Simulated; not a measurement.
# Br8SbI3, a composed functional: a self-consistent calculation at fixed positions

Program: an electronic-structure code (development build), plane waves with its own PAW datasets. The cell is a known structure type with other elements put in, at an estimated volume, with no exact symmetry. It was generated, and needn't be a real material.

## Input

Lengths are in Å, energies in eV and positions fractional. Keys for the starting density, mixing and convergence are left out.

```yaml
crystal:
  lattice:
    - [7.31205114, -0.20847797, -0.05694741]
    - [0.86728964, 7.30697481, -0.21249256]
    - [0.93846539, -0.16931573, 7.70753186]
  atoms:
    - { symbol: Br, position: [0.482635, 0.230668, 0.908438] }
    - { symbol: Br, position: [0.523425, 0.741106, 0.076914] }
    - { symbol: Br, position: [0.822681, 0.179054, 0.456275] }
    - { symbol: Br, position: [0.159211, 0.76228, 0.493524] }
    - { symbol: Br, position: [0.736442, 0.684246, 0.43594] }
    - { symbol: Br, position: [0.257857, 0.29256, 0.578459] }
    - { symbol: Sb, position: [0.98966, 0.483809, 0.518897] }
    - { symbol: I, position: [0.967136, 0.005127, 0.003233] }
    - { symbol: I, position: [0.677153, 0.178133, 0.131896] }
    - { symbol: I, position: [0.33803, 0.775421, 0.839503] }
    - { symbol: Br, position: [0.129519, 0.467572, 0.191072] }
    - { symbol: Br, position: [0.872563, 0.553643, 0.779825] }
kpoints:
  mp_grid: { grid: [3, 3, 3], shift: [0.5, 0.0, 0.0] }
magnetization:
  spin_polarized: false
scf:
  occupations: { method: fermi_dirac }
  lower_state_search: "off"
hamiltonian:
  pseudopotentials: { kind: paw }
  xc:
    exchange: { pbe: { weight: 1.0, kappa: 0.626, mu: 0.2247 } }
    correlation: lda
basis:
  ecutwfc: 420
```

## Result

- Free energy: -51837.2269 eV per cell, -4319.7689 eV per atom (its zero depends on the PAW datasets)
- Energy extrapolated to zero smearing: -51837.2250 eV per cell
- Valence electrons: 122
- k-points at the start of the run: 14
- Spin: not polarised

Electrons near each atom are the smooth valence density's integral over a sphere (radii in Å: Br 1.40, Sb 1.40, I 1.40). The spheres may overlap, only waves up to 11 Å⁻¹ are summed, and the values aren't ionic charges.

| Atom | Electrons |
|---|---|
| Br 1 | 6.14 |
| Br 2 | 6.12 |
| Br 3 | 6.08 |
| Br 4 | 6.15 |
| Br 5 | 6.19 |
| Br 6 | 6.16 |
| Sb 7 | 13.58 |
| I 8 | 15.17 |
| I 9 | 15.21 |
| I 10 | 15.07 |
| Br 11 | 6.09 |
| Br 12 | 6.43 |

Long-wave Fourier components of the smooth valence density, as its integral over the cell times exp(-iG·r), in electrons:

| h k l | d, Å | Re | Im |
|---|---|---|---|
| 0 0 1 | 7.707 | 11.5 | 2.29 |
| 0 1 0 | 7.324 | -1.08 | 0.70 |
| 1 0 0 | 7.235 | 15.0 | 5.03 |
| 1 0 1 | 5.614 | 0.34 | 1.82 |
| 0 1 -1 | 5.438 | 44.5 | 3.42 |
| 1 1 0 | 5.409 | 10.6 | 4.39 |
| 0 1 1 | 5.189 | 14.1 | -5.00 |
| 1 0 -1 | 4.991 | -34.8 | 4.76 |
| 1 -1 0 | 4.920 | -25.6 | 8.87 |
| 1 1 1 | 4.543 | 43.7 | 3.47 |
| 1 -1 1 | 4.374 | 14.3 | 4.88 |
| 1 1 -1 | 4.321 | 16.3 | 7.07 |
| 1 -1 -1 | 3.952 | -0.80 | 6.48 |
| 0 0 2 | 3.854 | 25.6 | -3.02 |

This state isn't known to be the ground state.
